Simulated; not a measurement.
# Zr2O2Ga2, r2SCAN: a self-consistent calculation at fixed positions

Program: an electronic-structure code (development build), plane waves with its own PAW datasets. The cell is a known structure type with other elements put in, at an estimated volume. It was generated, and needn't be a real material.

## Input

Lengths are in Å, energies in eV and positions fractional. Keys for the starting density, mixing and convergence are left out.

```yaml
crystal:
  lattice:
    - [3.592869, 0.0, 0.0]
    - [0.0, 3.592869, 0.0]
    - [0.0, 0.0, 8.094162]
  atoms:
    - { symbol: Zr, position: [0.0, 0.5, 0.27] }
    - { symbol: Zr, position: [0.5, 0.0, 0.73] }
    - { symbol: O, position: [0.0, 0.5, 0.625] }
    - { symbol: O, position: [0.5, 0.0, 0.375] }
    - { symbol: Ga, position: [0.0, 0.0, 0.0] }
    - { symbol: Ga, position: [0.5, 0.5, 0.0] }
kpoints:
  mp_grid: { grid: [5, 5, 3], shift: [0.5, 0.5, 0.0] }
magnetization:
  spin_polarized: false
scf:
  occupations: { method: fermi_dirac }
  lower_state_search: "off"
hamiltonian:
  pseudopotentials: { kind: paw }
  xc: r2scan
basis:
  ecutwfc: 500
```

## Result

- Free energy: -17109.4457 eV per cell, -2851.5743 eV per atom (its zero depends on the PAW datasets)
- Energy extrapolated to zero smearing: -17109.4155 eV per cell
- Valence electrons: 62
- k-points at the start of the run: 12
- Spin: not polarised

Electrons near each atom are the smooth valence density's integral over a sphere (radii in Å: Zr 1.40, O 0.95, Ga 1.40). The spheres may overlap, only waves up to 11 Å⁻¹ are summed, and the values aren't ionic charges.

| Atom | Electrons |
|---|---|
| Zr 1 | 9.62 |
| Zr 2 | 9.62 |
| O 3 | 5.47 |
| O 4 | 5.47 |
| Ga 5 | 12.44 |
| Ga 6 | 12.44 |

Long-wave Fourier components of the smooth valence density, as its integral over the cell times exp(-iG·r), in electrons:

| h k l | d, Å | Re | Im |
|---|---|---|---|
| 0 0 1 | 8.094 | 13.6 | 0.00 |
| 0 0 2 | 4.047 | 6.02 | 0.00 |
| 0 1 1 | 3.284 | 0.00 | 5.95 |
| 0 1 -1 | 3.284 | 0.00 | -5.95 |
| 1 0 1 | 3.284 | 0.00 | -5.95 |
| 1 0 -1 | 3.284 | 0.00 | 5.95 |
| 0 0 3 | 2.698 | 26.1 | 0.00 |
| 0 1 2 | 2.687 | 0.00 | 5.91 |
| 0 1 -2 | 2.687 | 0.00 | -5.91 |
| 1 0 2 | 2.687 | 0.00 | -5.91 |
| 1 0 -2 | 2.687 | 0.00 | 5.91 |
| 1 1 0 | 2.541 | -0.81 | 0.00 |
| 1 -1 0 | 2.541 | -0.81 | 0.00 |
| 1 1 1 | 2.424 | 22.4 | 0.00 |

This state isn't known to be the ground state.
